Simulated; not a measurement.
# Ni18Eu, a composed functional: a self-consistent calculation at fixed positions

Program: an electronic-structure code (development build), plane waves with its own PAW datasets. The system is an isolated atom, molecule or cluster in a periodic box.

## Input

Lengths are in Å, energies in eV and positions fractional. Keys for the starting density, mixing and convergence are left out.

```yaml
crystal:
  lattice:
    - [13.912211, 0.0, 0.0]
    - [0.0, 13.912211, 0.0]
    - [0.0, 0.0, 13.912211]
  atoms:
    - { symbol: Ni, position: [0.415541465, 0.353713698, 0.365038008] }
    - { symbol: Ni, position: [0.584458535, 0.353713698, 0.365038008] }
    - { symbol: Ni, position: [0.499983108, 0.304941845, 0.5] }
    - { symbol: Ni, position: [0.415541465, 0.353713698, 0.634961992] }
    - { symbol: Ni, position: [0.584458535, 0.353713698, 0.634961992] }
    - { symbol: Ni, position: [0.33108293, 0.5, 0.365038008] }
    - { symbol: Ni, position: [0.415541465, 0.646286302, 0.365038008] }
    - { symbol: Ni, position: [0.331066039, 0.402485551, 0.5] }
    - { symbol: Ni, position: [0.331066039, 0.597514449, 0.5] }
    - { symbol: Ni, position: [0.33108293, 0.5, 0.634961992] }
    - { symbol: Ni, position: [0.415541465, 0.646286302, 0.634961992] }
    - { symbol: Ni, position: [0.66891707, 0.5, 0.365038008] }
    - { symbol: Ni, position: [0.584458535, 0.646286302, 0.365038008] }
    - { symbol: Ni, position: [0.668900178, 0.402485551, 0.5] }
    - { symbol: Ni, position: [0.668900178, 0.597514449, 0.5] }
    - { symbol: Ni, position: [0.66891707, 0.5, 0.634961992] }
    - { symbol: Ni, position: [0.584458535, 0.646286302, 0.634961992] }
    - { symbol: Ni, position: [0.499983108, 0.695058155, 0.5] }
    - { symbol: Eu, position: [0.5, 0.5, 0.5] }
kpoints:
  mp_grid: { grid: [1, 1, 1], shift: [0.0, 0.0, 0.0] }
magnetization:
  spin_polarized: false
scf:
  occupations: { method: fermi_dirac }
hamiltonian:
  pseudopotentials: { kind: paw }
  xc: { exchange: r2scan, correlation: pbe }
basis:
  ecutwfc: 500
```

## Result

- Free energy: -113940.7682 eV per cell, -5996.8825 eV per atom (its zero depends on the PAW datasets)
- Energy extrapolated to zero smearing: -113939.8320 eV per cell
- Valence electrons: 341
- k-points at the start of the run: 1 (the crystal's symmetry wasn't imposed)
- Spin: not polarised

Electrons near each atom are the smooth valence density's integral over a sphere (radii in Å: Ni 1.38, Eu 1.40). The spheres may overlap, only waves up to 11 Å⁻¹ are summed, and the values aren't ionic charges.

| Atom | Electrons |
|---|---|
| Ni 1 | 17.49 |
| Ni 2 | 17.49 |
| Ni 3 | 17.64 |
| Ni 4 | 17.49 |
| Ni 5 | 17.49 |
| Ni 6 | 17.48 |
| Ni 7 | 17.49 |
| Ni 8 | 17.64 |
| Ni 9 | 17.64 |
| Ni 10 | 17.48 |
| Ni 11 | 17.49 |
| Ni 12 | 17.48 |
| Ni 13 | 17.49 |
| Ni 14 | 17.64 |
| Ni 15 | 17.64 |
| Ni 16 | 17.48 |
| Ni 17 | 17.49 |
| Ni 18 | 17.64 |
| Eu 19 | 14.92 |

Long-wave Fourier components of the smooth valence density, as its integral over the cell times exp(-iG·r), in electrons:

| h k l | d, Å | Re | Im |
|---|---|---|---|
| 0 0 1 | 13.912 | -264 | 0.00 |
| 0 1 0 | 13.912 | -243 | 0.00 |
| 1 0 0 | 13.912 | -243 | -0.01 |
| 0 1 1 | 9.837 | 187 | 0.00 |
| 0 1 -1 | 9.837 | 187 | 0.00 |
| 1 0 1 | 9.837 | 187 | 0.01 |
| 1 0 -1 | 9.837 | 187 | 0.01 |
| 1 1 0 | 9.837 | 163 | 0.00 |
| 1 -1 0 | 9.837 | 163 | 0.00 |
| 1 1 1 | 8.032 | -124 | 0.00 |
| 1 1 -1 | 8.032 | -124 | 0.00 |
| 1 -1 1 | 8.032 | -124 | 0.00 |
| 1 -1 -1 | 8.032 | -124 | 0.00 |
| 0 0 2 | 6.956 | 92.0 | 0.00 |

This state isn't known to be the ground state.
